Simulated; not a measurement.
# TeIn2Cl6, PBE: a self-consistent calculation at fixed positions

Program: an electronic-structure code (development build), plane waves with its own PAW datasets. The cell is a known structure type with other elements put in, then strained and with its atoms displaced. It was generated, and needn't be a real material.

## Input

Lengths are in Å, energies in eV and positions fractional. Keys for the starting density, mixing and convergence are left out.

```yaml
crystal:
  lattice:
    - [0.071136, 5.034395, 4.997889]
    - [5.228985, -0.035471, 5.104496]
    - [5.083678, 4.995695, 0.109836]
  atoms:
    - { symbol: Te, position: [0.002044, 0.999542, 1.7e-05] }
    - { symbol: In, position: [0.246288, 0.254496, 0.247035] }
    - { symbol: In, position: [0.74698, 0.752167, 0.751303] }
    - { symbol: Cl, position: [0.750027, 0.244435, 0.249798] }
    - { symbol: Cl, position: [0.251906, 0.751889, 0.252107] }
    - { symbol: Cl, position: [0.255503, 0.749219, 0.754182] }
    - { symbol: Cl, position: [0.757623, 0.241896, 0.75162] }
    - { symbol: Cl, position: [0.243015, 0.239819, 0.758989] }
    - { symbol: Cl, position: [0.758273, 0.748943, 0.243525] }
kpoints:
  mp_grid: { grid: [3, 3, 3], shift: [0.5, 0.5, 0.0] }
magnetization:
  spin_polarized: false
scf:
  occupations: { method: fermi_dirac }
  lower_state_search: "off"
hamiltonian:
  pseudopotentials: { kind: paw }
  xc: pbe
basis:
  ecutwfc: 420
```

## Result

- Free energy: -24658.8410 eV per cell, -2739.8712 eV per atom (its zero depends on the PAW datasets)
- Energy extrapolated to zero smearing: -24658.8410 eV per cell
- Valence electrons: 84
- k-points at the start of the run: 14
- Spin: not polarised

Electrons near each atom are the smooth valence density's integral over a sphere (radii in Å: Te 1.40, In 1.40, Cl 1.28). The spheres may overlap, only waves up to 11 Å⁻¹ are summed, and the values aren't ionic charges.

| Atom | Electrons |
|---|---|
| Te 1 | 13.98 |
| In 2 | 11.16 |
| In 3 | 11.16 |
| Cl 4 | 6.18 |
| Cl 5 | 6.19 |
| Cl 6 | 6.18 |
| Cl 7 | 6.20 |
| Cl 8 | 6.23 |
| Cl 9 | 6.21 |

Long-wave Fourier components of the smooth valence density, as its integral over the cell times exp(-iG·r), in electrons:

| h k l | d, Å | Re | Im |
|---|---|---|---|
| 0 1 0 | 5.939 | 14.1 | 0.11 |
| 1 1 1 | 5.885 | 13.8 | -0.12 |
| 1 0 0 | 5.775 | 13.9 | -0.17 |
| 0 0 1 | 5.717 | 14.2 | -0.04 |
| 0 1 1 | 5.117 | 3.14 | 0.67 |
| 1 0 1 | 5.032 | 3.10 | -0.70 |
| 1 1 0 | 4.993 | 3.13 | -0.56 |
| 1 2 1 | 3.652 | 19.1 | -0.97 |
| 1 -1 0 | 3.614 | 19.0 | 0.97 |
| 1 1 2 | 3.562 | 18.9 | 0.69 |
| 2 1 1 | 3.546 | 18.8 | 0.26 |
| 0 1 -1 | 3.542 | 18.9 | -0.77 |
| 1 0 -1 | 3.499 | 18.8 | -0.01 |
| 0 2 1 | 3.123 | 9.74 | 0.07 |

This state isn't known to be the ground state.
